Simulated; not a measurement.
# SmSb, PBE: a self-consistent calculation at fixed positions

Program: an electronic-structure code (development build), plane waves with its own PAW datasets. The cell is a known structure type with other elements put in, at an estimated volume. It was generated, and needn't be a real material.

## Input

Lengths are in Å, energies in eV and positions fractional. Keys for the starting density, mixing and convergence are left out.

```yaml
crystal:
  lattice:
    - [0.0, 3.180959, 3.180959]
    - [3.180959, 0.0, 3.180959]
    - [3.180959, 3.180959, 0.0]
  atoms:
    - { symbol: Sm, position: [0.0, 0.0, 0.0] }
    - { symbol: Sb, position: [0.5, 0.5, 0.5] }
kpoints:
  mp_grid: { grid: [5, 5, 5], shift: [0.0, 0.0, 0.0] }
magnetization:
  spin_polarized: false
scf:
  occupations: { method: fermi_dirac }
  lower_state_search: "off"
hamiltonian:
  pseudopotentials: { kind: paw }
  xc: pbe
basis:
  ecutwfc: 420
```

## Result

- Free energy: -14726.6887 eV per cell, -7363.3444 eV per atom (its zero depends on the PAW datasets)
- Energy extrapolated to zero smearing: -14726.2703 eV per cell
- Valence electrons: 31
- k-points at the start of the run: 10
- Spin: not polarised

Electrons near each atom are the smooth valence density's integral over a sphere (radii in Å: Sm 1.40, Sb 1.40). The spheres may overlap, only waves up to 11 Å⁻¹ are summed, and the values aren't ionic charges.

| Atom | Electrons |
|---|---|
| Sm 1 | 13.64 |
| Sb 2 | 13.24 |

Long-wave Fourier components of the smooth valence density, as its integral over the cell times exp(-iG·r), in electrons:

| h k l | d, Å | Re | Im |
|---|---|---|---|
| 0 0 1 | 3.673 | -0.15 | 0.00 |
| 0 1 0 | 3.673 | -0.15 | 0.00 |
| 1 0 0 | 3.673 | -0.15 | 0.00 |
| 1 1 1 | 3.673 | -0.15 | 0.00 |
| 0 1 1 | 3.181 | 18.4 | 0.00 |
| 1 0 1 | 3.181 | 18.4 | 0.00 |
| 1 1 0 | 3.181 | 18.4 | 0.00 |
| 0 1 -1 | 2.249 | 12.8 | 0.00 |
| 1 0 -1 | 2.249 | 12.8 | 0.00 |
| 1 1 2 | 2.249 | 12.8 | 0.00 |
| 1 2 1 | 2.249 | 12.8 | 0.00 |
| 1 -1 0 | 2.249 | 12.8 | 0.00 |
| 2 1 1 | 2.249 | 12.8 | 0.00 |
| 0 1 2 | 1.918 | -0.72 | 0.00 |

This state isn't known to be the ground state.
